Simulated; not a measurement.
# Be2Sb2, PBE: a self-consistent calculation at fixed positions

Program: an electronic-structure code (development build), plane waves with its own PAW datasets. The cell is a known structure type with other elements put in, at an estimated volume. It was generated, and needn't be a real material.

## Input

Lengths are in Å, energies in eV and positions fractional. Keys for the starting density, mixing and convergence are left out.

```yaml
crystal:
  lattice:
    - [3.691679, 0.0, 0.0]
    - [-1.84584, 3.197091, 0.0]
    - [0.0, 0.0, 5.759613]
  atoms:
    - { symbol: Be, position: [0.0, 0.0, 0.0] }
    - { symbol: Be, position: [0.0, 0.0, 0.5] }
    - { symbol: Sb, position: [0.33333, 0.66667, 0.25] }
    - { symbol: Sb, position: [0.66666, 0.33333, 0.75] }
kpoints:
  mp_grid: { grid: [6, 6, 3], shift: [0.0, 0.0, 0.0] }
magnetization:
  spin_polarized: false
scf:
  occupations: { method: fermi_dirac, width: 0.0609 }
  lower_state_search: "off"
hamiltonian:
  pseudopotentials: { kind: paw }
  xc: pbe
basis:
  ecutwfc: 420
```

## Result

- Free energy: -13152.7953 eV per cell, -3288.1988 eV per atom (its zero depends on the PAW datasets)
- Energy extrapolated to zero smearing: -13152.7822 eV per cell
- Valence electrons: 34
- k-points at the start of the run: 14
- Spin: not polarised

Electrons near each atom are the smooth valence density's integral over a sphere (radii in Å: Be 1.31, Sb 1.40). The spheres may overlap, only waves up to 11 Å⁻¹ are summed, and the values aren't ionic charges.

| Atom | Electrons |
|---|---|
| Be 1 | 1.93 |
| Be 2 | 1.93 |
| Sb 3 | 13.22 |
| Sb 4 | 13.22 |

Long-wave Fourier components of the smooth valence density, as its integral over the cell times exp(-iG·r), in electrons:

| h k l | d, Å | Re | Im |
|---|---|---|---|
| 1 0 0 | 3.197 | -8.02 | 0.00 |
| 0 1 0 | 3.197 | -8.02 | 0.00 |
| 1 -1 0 | 3.197 | -8.02 | 0.00 |
| 0 0 2 | 2.880 | -16.2 | 0.00 |
| 0 1 1 | 2.795 | 14.5 | 0.00 |
| 0 1 -1 | 2.795 | -14.5 | 0.00 |
| 1 0 1 | 2.795 | -14.5 | 0.00 |
| 1 0 -1 | 2.795 | 14.5 | 0.00 |
| 1 -1 1 | 2.795 | 14.5 | 0.00 |
| 1 -1 -1 | 2.795 | -14.5 | 0.00 |
| 0 1 2 | 2.140 | 6.45 | 0.00 |
| 0 1 -2 | 2.140 | 6.45 | 0.00 |
| 1 0 2 | 2.140 | 6.45 | 0.00 |
| 1 0 -2 | 2.140 | 6.45 | 0.00 |

This state isn't known to be the ground state.
